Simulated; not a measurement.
# O6Br2K6C2, r2SCAN: a self-consistent calculation at fixed positions

Program: an electronic-structure code (development build), plane waves with its own PAW datasets. The cell is a known structure type with other elements put in, at an estimated volume. It was generated, and needn't be a real material.

## Input

Lengths are in Å, energies in eV and positions fractional. Keys for the starting density, mixing and convergence are left out.

```yaml
crystal:
  lattice:
    - [3.856746, 2.226693, 5.681507]
    - [-3.856746, 2.226693, 5.681507]
    - [0.0, -4.453385, 5.681507]
  atoms:
    - { symbol: O, position: [0.9237, 0.75, 0.5763] }
    - { symbol: O, position: [0.5763, 0.9237, 0.75] }
    - { symbol: O, position: [0.75, 0.5763, 0.9237] }
    - { symbol: O, position: [0.0763, 0.25, 0.4237] }
    - { symbol: O, position: [0.4237, 0.0763, 0.25] }
    - { symbol: O, position: [0.25, 0.4237, 0.0763] }
    - { symbol: Br, position: [0.0, 0.0, 0.0] }
    - { symbol: Br, position: [0.5, 0.5, 0.5] }
    - { symbol: K, position: [0.3169, 0.75, 0.1831] }
    - { symbol: K, position: [0.1831, 0.3169, 0.75] }
    - { symbol: K, position: [0.75, 0.1831, 0.3169] }
    - { symbol: K, position: [0.6831, 0.25, 0.8169] }
    - { symbol: K, position: [0.8169, 0.6831, 0.25] }
    - { symbol: K, position: [0.25, 0.8169, 0.6831] }
    - { symbol: C, position: [0.75, 0.75, 0.75] }
    - { symbol: C, position: [0.25, 0.25, 0.25] }
kpoints:
  mp_grid: { grid: [3, 3, 3], shift: [0.5, 0.5, 0.5] }
magnetization:
  spin_polarized: false
scf:
  occupations: { method: fermi_dirac }
  lower_state_search: "off"
hamiltonian:
  pseudopotentials: { kind: paw }
  xc: r2scan
basis:
  ecutwfc: 500
```

## Result

- Free energy: -18764.7983 eV per cell, -1172.7999 eV per atom (its zero depends on the PAW datasets)
- Energy extrapolated to zero smearing: -18764.7983 eV per cell
- Valence electrons: 112
- k-points at the start of the run: 6
- Spin: not polarised

Electrons near each atom are the smooth valence density's integral over a sphere (radii in Å: O 0.95, Br 1.40, K 1.40, C 1.06). The spheres may overlap, only waves up to 11 Å⁻¹ are summed, and the values aren't ionic charges.

| Atom | Electrons |
|---|---|
| O 1 | 5.87 |
| O 2 | 5.87 |
| O 3 | 5.87 |
| O 4 | 5.87 |
| O 5 | 5.87 |
| O 6 | 5.87 |
| Br 7 | 6.44 |
| Br 8 | 6.44 |
| K 9 | 7.95 |
| K 10 | 7.95 |
| K 11 | 7.95 |
| K 12 | 7.95 |
| K 13 | 7.95 |
| K 14 | 7.95 |
| C 15 | 5.37 |
| C 16 | 5.37 |

Long-wave Fourier components of the smooth valence density, as its integral over the cell times exp(-iG·r), in electrons:

| h k l | d, Å | Re | Im |
|---|---|---|---|
| 1 1 0 | 5.258 | -5.10 | 0.00 |
| 0 1 1 | 5.258 | -5.10 | 0.00 |
| 1 0 1 | 5.258 | -5.10 | 0.00 |
| 0 1 -1 | 3.857 | 2.70 | 0.00 |
| 1 0 -1 | 3.857 | 2.70 | 0.00 |
| 1 -1 0 | 3.857 | 2.70 | 0.00 |
| 1 1 2 | 3.592 | 22.3 | 0.00 |
| 1 2 1 | 3.592 | 22.3 | 0.00 |
| 2 1 1 | 3.592 | 22.3 | 0.00 |
| 1 2 0 | 3.191 | 7.71 | 0.00 |
| 2 1 0 | 3.191 | -7.71 | 0.00 |
| 0 1 2 | 3.191 | 7.71 | 0.00 |
| 0 2 1 | 3.191 | -7.71 | 0.00 |
| 1 0 2 | 3.191 | -7.71 | 0.00 |

This state isn't known to be the ground state.
